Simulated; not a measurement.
# Y2Fe2S6, PBE: a self-consistent calculation at fixed positions

Program: an electronic-structure code (development build), plane waves with its own PAW datasets. The cell is a known structure type with other elements put in, at an estimated volume. It was generated, and needn't be a real material.

## Input

Lengths are in Å, energies in eV and positions fractional. Keys for the starting density, mixing and convergence are left out.

```yaml
crystal:
  lattice:
    - [3.79445297, 0.0, 0.0]
    - [1.89722649, -5.79755021, 0.0]
    - [0.0, 0.0, -8.68744028]
  atoms:
    - { symbol: "Y", position: [0.7554, 0.4892, 0.75] }
    - { symbol: "Y", position: [0.2446, 0.5108, 0.25] }
    - { symbol: Fe, position: [0.0, 0.0, 0.0], spin: 4.0 }
    - { symbol: Fe, position: [0.0, 0.0, 0.5], spin: -4.0 }
    - { symbol: S, position: [0.35825, 0.2835, 0.94272] }
    - { symbol: S, position: [0.64175, 0.7165, 0.44272] }
    - { symbol: S, position: [0.64175, 0.7165, 0.05728] }
    - { symbol: S, position: [0.35825, 0.2835, 0.55728] }
    - { symbol: S, position: [0.08297, 0.83406, 0.75] }
    - { symbol: S, position: [0.91703, 0.16594, 0.25] }
kpoints:
  mp_grid: { grid: [5, 3, 2], shift: [0.5, 0.5, 0.0] }
magnetization:
  spin_polarized: true
  magnetic_field: -3.21
scf:
  occupations: { method: fermi_dirac, width: 0.0185 }
hamiltonian:
  pseudopotentials: { kind: paw }
  xc: pbe
basis:
  ecutwfc: 420
```

## Result

- Free energy: -22081.5998 eV per cell, -2208.1600 eV per atom (its zero depends on the PAW datasets)
- Energy extrapolated to zero smearing: -22081.5964 eV per cell
- Valence electrons: 90
- k-points at the start of the run: 16
- Spin: collinear
- Total spin moment of the cell: about 0.0 μB

Electrons near each atom are the smooth valence density's integral over a sphere (radii in Å: Y 1.40, Fe 1.40, S 1.32). The spheres may overlap, only waves up to 11 Å⁻¹ are summed, and the values aren't ionic charges. The spin moments are the program's own, from other spheres that don't overlap.

| Atom | Electrons | Spin moment, μB |
|---|---|---|
| Y 1 | 8.84 | 0.00 |
| Y 2 | 8.84 | 0.00 |
| Fe 3 | 15.27 | 3.23 |
| Fe 4 | 15.27 | -3.23 |
| S 5 | 5.34 | 0.09 |
| S 6 | 5.34 | -0.09 |
| S 7 | 5.34 | 0.09 |
| S 8 | 5.34 | -0.09 |
| S 9 | 5.40 | 0.00 |
| S 10 | 5.40 | 0.00 |

Long-wave Fourier components of the smooth valence density, as its integral over the cell times exp(-iG·r), in electrons:

| h k l | d, Å | Re | Im |
|---|---|---|---|
| 0 1 0 | 5.798 | 12.3 | 0.00 |
| 0 1 1 | 4.822 | -0.53 | 0.00 |
| 0 1 -1 | 4.822 | 0.53 | 0.00 |
| 0 0 2 | 4.344 | 16.0 | 0.00 |
| 1 0 0 | 3.606 | 22.3 | 0.00 |
| 1 1 0 | 3.606 | 22.3 | 0.00 |
| 0 1 2 | 3.476 | 31.0 | 0.00 |
| 0 1 -2 | 3.476 | 31.0 | 0.00 |
| 1 0 1 | 3.331 | -5.09 | 0.00 |
| 1 0 -1 | 3.331 | 5.09 | 0.00 |
| 1 1 1 | 3.331 | 5.09 | 0.00 |
| 1 1 -1 | 3.331 | -5.09 | 0.00 |
| 0 2 0 | 2.899 | 20.6 | 0.00 |
| 1 0 2 | 2.775 | 13.1 | 0.00 |

This state isn't known to be the ground state.
